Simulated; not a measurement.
# H4O8S2, r2SCAN: a self-consistent calculation at fixed positions

Program: an electronic-structure code (development build), plane waves with its own PAW datasets. The cell is disordered. It was generated, and needn't be a real material.

## Input

Lengths are in Å, energies in eV and positions fractional. Keys for the starting density, mixing and convergence are left out.

```yaml
crystal:
  lattice:
    - [6.131359, -0.070551, 0.229897]
    - [-0.607113, 5.240198, -0.800417]
    - [-0.415239, 1.061893, 5.711842]
  atoms:
    - { symbol: H, position: [0.77712, 0.591605, 0.578891] }
    - { symbol: H, position: [0.574688, 0.333091, 0.056457] }
    - { symbol: H, position: [0.291015, 0.678943, 0.953845] }
    - { symbol: H, position: [0.08995, 0.727941, 0.154379] }
    - { symbol: O, position: [0.349264, 0.025726, 0.169111] }
    - { symbol: O, position: [0.54787, 0.676099, 0.214822] }
    - { symbol: O, position: [0.334861, 0.221583, 0.805338] }
    - { symbol: O, position: [0.221884, 0.401471, 0.282913] }
    - { symbol: S, position: [0.821151, 0.892094, 0.887084] }
    - { symbol: S, position: [0.188309, 0.801095, 0.560419] }
    - { symbol: O, position: [0.8102, 0.992132, 0.403046] }
    - { symbol: O, position: [0.986469, 0.369497, 0.758831] }
    - { symbol: O, position: [0.849508, 0.441546, 0.266119] }
    - { symbol: O, position: [0.54087, 0.266504, 0.473251] }
kpoints:
  mp_grid: { grid: [3, 4, 3], shift: [0.0, 0.0, 0.5] }
magnetization:
  spin_polarized: false
scf:
  occupations: { method: fermi_dirac }
  lower_state_search: "off"
hamiltonian:
  pseudopotentials: { kind: paw }
  xc: r2scan
basis:
  ecutwfc: 500
```

## Result

- Free energy: -6370.5925 eV per cell, -455.0423 eV per atom (its zero depends on the PAW datasets)
- Energy extrapolated to zero smearing: -6370.3467 eV per cell
- Valence electrons: 64
- k-points at the start of the run: 19
- Spin: not polarised

Electrons near each atom are the smooth valence density's integral over a sphere (radii in Å: H 0.66, O 0.95, S 1.32). The spheres may overlap, only waves up to 11 Å⁻¹ are summed, and the values aren't ionic charges.

| Atom | Electrons |
|---|---|
| H 1 | 0.31 |
| H 2 | 0.29 |
| H 3 | 0.33 |
| H 4 | 0.34 |
| O 5 | 5.11 |
| O 6 | 5.11 |
| O 7 | 5.10 |
| O 8 | 5.09 |
| S 9 | 4.57 |
| S 10 | 4.53 |
| O 11 | 5.09 |
| O 12 | 5.12 |
| O 13 | 5.12 |
| O 14 | 5.07 |

Long-wave Fourier components of the smooth valence density, as its integral over the cell times exp(-iG·r), in electrons:

| h k l | d, Å | Re | Im |
|---|---|---|---|
| 1 0 0 | 6.080 | -1.09 | -1.72 |
| 0 0 1 | 5.817 | -5.10 | -9.98 |
| 0 1 0 | 5.287 | -1.01 | -7.45 |
| 1 -1 0 | 4.272 | 0.46 | -1.36 |
| 1 0 -1 | 4.271 | -3.23 | -10.2 |
| 1 0 1 | 4.138 | 1.67 | 3.96 |
| 0 1 1 | 3.983 | 4.58 | 6.00 |
| 0 1 -1 | 3.845 | -3.29 | -0.17 |
| 1 1 0 | 3.756 | -8.22 | 1.33 |
| 1 -1 -1 | 3.530 | 1.11 | 0.44 |
| 1 -1 1 | 3.363 | 5.08 | 1.51 |
| 1 1 1 | 3.164 | -10.7 | -8.44 |
| 1 1 -1 | 3.147 | -2.22 | -5.93 |
| 2 0 0 | 3.040 | -3.92 | 9.36 |

This state isn't known to be the ground state.
